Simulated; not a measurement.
# Ca8S7, PBEsol: a self-consistent calculation at fixed positions

Program: an electronic-structure code (development build), plane waves with its own PAW datasets. The cell is a crystal's, with a point defect. It was generated, and needn't be a real material.

## Input

Lengths are in Å, energies in eV and positions fractional. Keys for the starting density, mixing and convergence are left out.

```yaml
crystal:
  lattice:
    - [0.0, 5.69449523, 5.69449523]
    - [5.69449523, 0.0, 5.69449523]
    - [5.69449523, 5.69449523, 0.0]
  atoms:
    - { symbol: Ca, position: [0.0, 0.0, 0.0] }
    - { symbol: Ca, position: [0.008977167, 0.008977167, 0.491022833], spin: 0.1667 }
    - { symbol: Ca, position: [0.008977167, 0.491022833, 0.008977167], spin: 0.1667 }
    - { symbol: Ca, position: [0.008977167, 0.491022833, 0.491022833], spin: 0.1667 }
    - { symbol: Ca, position: [0.491022833, 0.008977167, 0.008977167], spin: 0.1667 }
    - { symbol: Ca, position: [0.491022833, 0.008977167, 0.491022833], spin: 0.1667 }
    - { symbol: Ca, position: [0.491022833, 0.491022833, 0.008977167], spin: 0.1667 }
    - { symbol: Ca, position: [0.5, 0.5, 0.5] }
    - { symbol: S, position: [0.25, 0.25, 0.25] }
    - { symbol: S, position: [0.25, 0.25, 0.75] }
    - { symbol: S, position: [0.25, 0.75, 0.25] }
    - { symbol: S, position: [0.25, 0.75, 0.75] }
    - { symbol: S, position: [0.75, 0.25, 0.25] }
    - { symbol: S, position: [0.75, 0.25, 0.75] }
    - { symbol: S, position: [0.75, 0.75, 0.25] }
kpoints:
  mp_grid: { grid: [3, 3, 3], shift: [0.0, 0.0, 0.0] }
magnetization:
  spin_polarized: true
scf:
  occupations: { method: fermi_dirac }
hamiltonian:
  pseudopotentials: { kind: paw }
  xc: pbesol
basis:
  ecutwfc: 420
total_charge: 1
```

## Result

- Free energy: -20582.1896 eV per cell, -1372.1460 eV per atom (its zero depends on the PAW datasets)
- Energy extrapolated to zero smearing: -20582.1809 eV per cell
- Valence electrons: 121
- k-points at the start of the run: 4
- Spin: collinear
- Total spin moment of the cell: about 1.0 μB

Electrons near each atom are the smooth valence density's integral over a sphere (radii in Å: Ca 1.40, S 1.32). The spheres may overlap, only waves up to 11 Å⁻¹ are summed, and the values aren't ionic charges. The spin moments are the program's own, from other spheres that don't overlap.

| Atom | Electrons | Spin moment, μB |
|---|---|---|
| Ca 1 | 8.45 | 0.00 |
| Ca 2 | 8.43 | 0.02 |
| Ca 3 | 8.43 | 0.02 |
| Ca 4 | 8.43 | 0.02 |
| Ca 5 | 8.43 | 0.02 |
| Ca 6 | 8.43 | 0.02 |
| Ca 7 | 8.43 | 0.02 |
| Ca 8 | 8.45 | 0.00 |
| S 9 | 5.42 | 0.00 |
| S 10 | 5.34 | 0.01 |
| S 11 | 5.34 | 0.01 |
| S 12 | 5.34 | 0.01 |
| S 13 | 5.34 | 0.01 |
| S 14 | 5.34 | 0.01 |
| S 15 | 5.34 | 0.01 |

Long-wave Fourier components of the smooth valence density, as its integral over the cell times exp(-iG·r), in electrons:

| h k l | d, Å | Re | Im |
|---|---|---|---|
| 0 0 1 | 6.575 | 0.00 | -8.08 |
| 0 1 0 | 6.575 | 0.00 | -8.08 |
| 1 0 0 | 6.575 | 0.00 | -8.08 |
| 1 1 1 | 6.575 | 0.00 | 8.08 |
| 0 1 1 | 5.694 | 4.95 | 0.00 |
| 1 0 1 | 5.694 | 4.95 | 0.00 |
| 1 1 0 | 5.694 | 4.95 | 0.00 |
| 0 1 -1 | 4.027 | -3.75 | 0.00 |
| 1 0 -1 | 4.027 | -3.75 | 0.00 |
| 1 1 2 | 4.027 | -3.75 | 0.00 |
| 1 2 1 | 4.027 | -3.75 | 0.00 |
| 1 -1 0 | 4.027 | -3.75 | 0.00 |
| 2 1 1 | 4.027 | -3.75 | 0.00 |
| 0 1 2 | 3.434 | 0.00 | 2.58 |

This state isn't known to be the ground state.
